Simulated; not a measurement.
# Cu, PBE: a self-consistent calculation at fixed positions

Program: an electronic-structure code (development build), plane waves with its own PAW datasets. The system is an isolated atom, molecule or cluster in a periodic box.

## Input

Lengths are in Å, energies in eV and positions fractional. Keys for the starting density, mixing and convergence are left out.

```yaml
crystal:
  lattice:
    - [11.067512, 0.0, 0.0]
    - [0.0, 10.013162, 0.0]
    - [0.0, 0.0, 10.279211]
  atoms:
    - { symbol: Cu, position: [0.843985, 0.775138, 0.517409] }
kpoints:
  mp_grid: { grid: [1, 1, 1], shift: [0.0, 0.0, 0.0] }
magnetization:
  spin_polarized: false
scf:
  occupations: { method: fermi_dirac }
  lower_state_search: "off"
hamiltonian:
  pseudopotentials: { kind: paw }
  xc: pbe
basis:
  ecutwfc: 420
```

## Result

- Free energy: -6621.5630 eV per cell, -6621.5630 eV per atom (its zero depends on the PAW datasets)
- Energy extrapolated to zero smearing: -6621.4804 eV per cell
- Valence electrons: 19
- k-points at the start of the run: 1
- Spin: not polarised

Electrons near each atom are the smooth valence density's integral over a sphere (radii in Å: Cu 1.40). The spheres may overlap, only waves up to 11 Å⁻¹ are summed, and the values aren't ionic charges.

| Atom | Electrons |
|---|---|
| Cu 1 | 17.90 |

Long-wave Fourier components of the smooth valence density, as its integral over the cell times exp(-iG·r), in electrons:

| h k l | d, Å | Re | Im |
|---|---|---|---|
| 1 0 0 | 11.068 | 10.3 | 15.4 |
| 0 0 1 | 10.279 | -18.4 | 2.02 |
| 0 1 0 | 10.013 | 2.90 | 18.2 |
| 1 0 1 | 7.532 | -11.6 | -13.8 |
| 1 0 -1 | 7.532 | -8.35 | -16.0 |
| 1 1 0 | 7.425 | -13.2 | 12.3 |
| 1 -1 0 | 7.425 | 16.4 | -7.55 |
| 0 1 1 | 7.173 | -4.74 | -17.3 |
| 0 1 -1 | 7.173 | -0.87 | -17.9 |
| 1 1 1 | 6.019 | 11.5 | -13.3 |
| 1 1 -1 | 6.019 | 14.1 | -10.5 |
| 1 -1 1 | 6.019 | -15.1 | 9.07 |
| 1 -1 -1 | 6.019 | -16.7 | 5.58 |
| 2 0 0 | 5.534 | -6.59 | 16.1 |

This state isn't known to be the ground state.
